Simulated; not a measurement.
# InPbS2, PBE: a self-consistent calculation at fixed positions

Program: an electronic-structure code (development build), plane waves with its own PAW datasets. The cell is a known structure type with other elements put in, then strained and with its atoms displaced. It was generated, and needn't be a real material.

## Input

Lengths are in Å, energies in eV and positions fractional. Keys for the starting density, mixing and convergence are left out.

```yaml
crystal:
  lattice:
    - [1.936924, 3.349036, -0.0075]
    - [-1.967412, 3.366639, 0.000403]
    - [-0.003616, -2.245702, 6.810734]
  atoms:
    - { symbol: In, position: [0.967709, 0.972161, 0.013176] }
    - { symbol: Pb, position: [0.531598, 0.491326, 0.521914] }
    - { symbol: S, position: [0.228258, 0.21216, 0.780555] }
    - { symbol: S, position: [0.788391, 0.752674, 0.246599] }
kpoints:
  mp_grid: { grid: [5, 5, 3], shift: [0.0, 0.5, 0.5] }
magnetization:
  spin_polarized: false
scf:
  occupations: { method: cold, width: 0.0247 }
  lower_state_search: "off"
hamiltonian:
  pseudopotentials: { kind: paw }
  xc: pbe
basis:
  ecutwfc: 420
```

## Result

- Free energy: -19309.6340 eV per cell, -4827.4085 eV per atom (its zero depends on the PAW datasets)
- Energy extrapolated to zero smearing: -19309.6339 eV per cell
- Valence electrons: 39
- k-points at the start of the run: 38
- Spin: not polarised

Electrons near each atom are the smooth valence density's integral over a sphere (radii in Å: In 1.40, Pb 1.40, S 1.32). The spheres may overlap, only waves up to 11 Å⁻¹ are summed, and the values aren't ionic charges.

| Atom | Electrons |
|---|---|
| In 1 | 11.42 |
| Pb 2 | 11.96 |
| S 3 | 5.34 |
| S 4 | 5.34 |

Long-wave Fourier components of the smooth valence density, as its integral over the cell times exp(-iG·r), in electrons:

| h k l | d, Å | Re | Im |
|---|---|---|---|
| 0 0 1 | 6.808 | 0.50 | 0.60 |
| 0 0 2 | 3.404 | 10.1 | -2.59 |
| 0 1 0 | 3.344 | 0.63 | 1.06 |
| 1 0 0 | 3.315 | 1.11 | 3.17 |
| 1 1 -1 | 3.314 | -3.43 | 3.28 |
| 0 1 -1 | 3.214 | 9.90 | 2.44 |
| 1 0 -1 | 3.198 | 9.94 | 1.57 |
| 1 1 0 | 3.188 | 9.66 | 1.47 |
| 0 1 1 | 2.827 | 18.9 | 0.20 |
| 1 1 -2 | 2.808 | 16.9 | 5.46 |
| 1 0 1 | 2.802 | 18.2 | -2.07 |
| 0 1 -2 | 2.605 | -1.09 | -0.23 |
| 1 0 -2 | 2.602 | -1.73 | 1.71 |
| 1 1 1 | 2.591 | 1.02 | 3.65 |

This state isn't known to be the ground state.
